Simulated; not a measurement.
# Sn4Pd4Gd4, PBE: a self-consistent calculation at fixed positions

Program: an electronic-structure code (development build), plane waves with its own PAW datasets. The cell is strained, with displaced atoms. It was generated, and needn't be a real material.

## Input

Lengths are in Å, energies in eV and positions fractional. Keys for the starting density, mixing and convergence are left out.

```yaml
crystal:
  lattice:
    - [7.084485, 0.04131, 0.035607]
    - [0.026242, 4.587252, 0.001485]
    - [0.0389, 0.002554, 7.987802]
  atoms:
    - { symbol: Sn, position: [0.260984, 0.315257, 0.445999] }
    - { symbol: Sn, position: [0.191332, 0.812902, 0.890374] }
    - { symbol: Sn, position: [0.808317, 0.268874, 0.104301] }
    - { symbol: Sn, position: [0.708215, 0.791391, 0.56454] }
    - { symbol: Pd, position: [0.180847, 0.254964, 0.046164] }
    - { symbol: Pd, position: [0.290754, 0.734056, 0.550394] }
    - { symbol: Pd, position: [0.691609, 0.281654, 0.390263] }
    - { symbol: Pd, position: [0.801777, 0.728142, 0.917651] }
    - { symbol: Gd, position: [0.014622, 0.253825, 0.714604] }
    - { symbol: Gd, position: [0.505309, 0.815604, 0.164999] }
    - { symbol: Gd, position: [0.545571, 0.185539, 0.801433] }
    - { symbol: Gd, position: [0.006167, 0.743728, 0.337646] }
kpoints:
  mp_grid: { grid: [3, 4, 3], shift: [0.5, 0.0, 0.0] }
magnetization:
  spin_polarized: false
scf:
  occupations: { method: fermi_dirac }
  lower_state_search: "off"
hamiltonian:
  pseudopotentials: { kind: paw }
  xc: pbe
basis:
  ecutwfc: 420
```

## Result

- Free energy: -89293.6435 eV per cell, -7441.1370 eV per atom (its zero depends on the PAW datasets)
- Energy extrapolated to zero smearing: -89291.9962 eV per cell
- Valence electrons: 200
- k-points at the start of the run: 19
- Spin: not polarised

Electrons near each atom are the smooth valence density's integral over a sphere (radii in Å: Sn 1.40, Pd 1.40, Gd 1.40). The spheres may overlap, only waves up to 11 Å⁻¹ are summed, and the values aren't ionic charges.

| Atom | Electrons |
|---|---|
| Sn 1 | 12.92 |
| Sn 2 | 12.60 |
| Sn 3 | 12.60 |
| Sn 4 | 12.51 |
| Pd 5 | 17.46 |
| Pd 6 | 17.81 |
| Pd 7 | 17.46 |
| Pd 8 | 17.42 |
| Gd 9 | 16.03 |
| Gd 10 | 15.87 |
| Gd 11 | 15.94 |
| Gd 12 | 16.03 |

Long-wave Fourier components of the smooth valence density, as its integral over the cell times exp(-iG·r), in electrons:

| h k l | d, Å | Re | Im |
|---|---|---|---|
| 0 0 1 | 7.987 | -0.68 | 2.63 |
| 1 0 0 | 7.084 | 7.64 | 2.70 |
| 1 0 1 | 5.326 | 10.7 | 8.56 |
| 1 0 -1 | 5.274 | 0.53 | 2.23 |
| 0 1 0 | 4.587 | 4.59 | -0.21 |
| 0 0 2 | 3.994 | 18.1 | 11.5 |
| 0 1 1 | 3.979 | 11.5 | -0.08 |
| 0 1 -1 | 3.977 | 7.35 | -13.3 |
| 1 1 0 | 3.871 | -7.55 | -1.77 |
| 1 -1 0 | 3.830 | -11.5 | 3.35 |
| 2 0 0 | 3.542 | -25.6 | -18.4 |
| 1 0 2 | 3.494 | -7.81 | -5.15 |
| 1 1 1 | 3.491 | -18.0 | -20.9 |
| 1 1 -1 | 3.475 | -17.1 | -10.1 |

This state isn't known to be the ground state.
